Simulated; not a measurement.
# TlCrS2, PBE with spin-orbit coupling: a self-consistent calculation at fixed positions

Program: an electronic-structure code (development build), plane waves with its own PAW datasets. The cell is a crystal's, with a point defect. It was generated, and needn't be a real material.

## Input

Lengths are in Å, energies in eV and positions fractional. Keys for the starting density, mixing and convergence are left out.

```yaml
crystal:
  lattice:
    - [1.759175, 3.139904, -0.011661]
    - [-1.81111, 3.169889, -0.074537]
    - [-1.664621, 0.964376, 7.356683]
  atoms:
    - { symbol: Tl, position: [0.826249, 0.334144, 0.492662] }
    - { symbol: Cr, position: [0.338531, 0.320261, 0.003853] }
    - { symbol: S, position: [0.926401, 0.13846, 0.81968] }
    - { symbol: S, position: [0.747325, 0.514151, 0.202701] }
kpoints:
  mp_grid: { grid: [6, 6, 3], shift: [0.0, 0.0, 0.5] }
magnetization:
  noncollinear: true
  spin_orbit: true
scf:
  occupations: { method: fermi_dirac }
hamiltonian:
  pseudopotentials: { kind: paw_fr }
  xc: pbe
basis:
  ecutwfc: 420
```

## Result

- Free energy: -16660.6083 eV per cell, -4165.1521 eV per atom (its zero depends on the PAW datasets)
- Energy extrapolated to zero smearing: -16660.5122 eV per cell
- Valence electrons: 39
- k-points at the start of the run: 56
- Spin: spinor wavefunctions, with every site's spin moment under 0.01 μB

Electrons near each atom are the smooth valence density's integral over a sphere (radii in Å: Tl 1.40, Cr 1.40, S 1.32). The spheres may overlap, only waves up to 11 Å⁻¹ are summed, and the values aren't ionic charges.

| Atom | Electrons |
|---|---|
| Tl 1 | 11.59 |
| Cr 2 | 13.15 |
| S 3 | 5.38 |
| S 4 | 5.58 |

Long-wave Fourier components of the smooth valence density, as its integral over the cell times exp(-iG·r), in electrons:

| h k l | d, Å | Re | Im |
|---|---|---|---|
| 0 0 1 | 7.397 | 5.22 | -1.10 |
| 0 0 2 | 3.699 | 13.6 | 0.99 |
| 1 1 0 | 3.134 | 0.98 | -1.88 |
| 0 1 1 | 3.078 | 1.05 | 1.08 |
| 1 0 0 | 3.062 | 0.58 | 2.05 |
| 0 1 0 | 3.045 | -8.48 | -16.3 |
| 1 1 1 | 3.012 | -9.43 | 14.8 |
| 1 0 -1 | 2.959 | -8.54 | -14.7 |
| 1 1 -1 | 2.774 | -5.90 | 9.73 |
| 1 0 1 | 2.716 | -5.34 | -10.0 |
| 0 1 2 | 2.675 | -4.38 | -10.0 |
| 0 1 -1 | 2.611 | -1.80 | -6.44 |
| 1 1 2 | 2.539 | -2.12 | 6.00 |
| 1 0 -2 | 2.513 | -2.34 | -5.69 |

A later search on this cell and these settings reached a state 246 meV per atom lower, so the state above isn't the ground state.
